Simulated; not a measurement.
# AuMo2Si2, r2SCAN: a self-consistent calculation at fixed positions

Program: an electronic-structure code (development build), plane waves with its own PAW datasets. The cell is a known structure type with other elements put in, then strained and with its atoms displaced. It was generated, and needn't be a real material.

## Input

Lengths are in Å, energies in eV and positions fractional. Keys for the starting density, mixing and convergence are left out.

```yaml
crystal:
  lattice:
    - [-0.001746, -0.005807, 3.631091]
    - [4.037568, -2.615897, 1.817759]
    - [4.033389, 2.60669, -1.82164]
  atoms:
    - { symbol: Au, position: [0.941986, 0.991778, 0.003532] }
    - { symbol: Mo, position: [0.471223, 0.672268, 0.686668] }
    - { symbol: Mo, position: [0.550725, 0.285982, 0.364019] }
    - { symbol: Si, position: [0.792571, 0.749747, 0.347743] }
    - { symbol: Si, position: [0.191696, 0.305673, 0.693642] }
kpoints:
  mp_grid: { grid: [6, 4, 4], shift: [0.5, 0.5, 0.0] }
magnetization:
  spin_polarized: false
scf:
  occupations: { method: fermi_dirac }
  lower_state_search: "off"
hamiltonian:
  pseudopotentials: { kind: paw }
  xc: r2scan
basis:
  ecutwfc: 500
```

## Result

- Free energy: -24374.8675 eV per cell, -4874.9735 eV per atom (its zero depends on the PAW datasets)
- Energy extrapolated to zero smearing: -24374.8083 eV per cell
- Valence electrons: 55
- k-points at the start of the run: 48
- Spin: not polarised

Electrons near each atom are the smooth valence density's integral over a sphere (radii in Å: Au 1.40, Mo 1.40, Si 1.40). The spheres may overlap, only waves up to 11 Å⁻¹ are summed, and the values aren't ionic charges.

| Atom | Electrons |
|---|---|
| Au 1 | 18.33 |
| Mo 2 | 12.86 |
| Mo 3 | 12.68 |
| Si 4 | 4.48 |
| Si 5 | 4.46 |

Long-wave Fourier components of the smooth valence density, as its integral over the cell times exp(-iG·r), in electrons:

| h k l | d, Å | Re | Im |
|---|---|---|---|
| 0 1 0 | 4.386 | 6.87 | -0.03 |
| 0 0 1 | 4.377 | 1.84 | 1.73 |
| 0 1 1 | 4.035 | 5.93 | -0.41 |
| 1 0 -1 | 3.313 | 14.1 | 4.80 |
| 1 1 0 | 3.310 | 18.6 | 6.13 |
| 1 1 -1 | 2.985 | -3.59 | 1.59 |
| 1 0 0 | 2.976 | -3.13 | 5.23 |
| 0 1 -1 | 2.608 | 21.5 | 4.53 |
| 1 2 0 | 2.400 | 14.6 | 5.44 |
| 1 0 -2 | 2.399 | 16.3 | 5.72 |
| 1 -1 -1 | 2.397 | 17.8 | 2.66 |
| 0 2 1 | 2.393 | 20.3 | 1.86 |
| 1 1 1 | 2.393 | 13.4 | 2.98 |
| 0 1 2 | 2.389 | 19.9 | -1.73 |

This state isn't known to be the ground state.
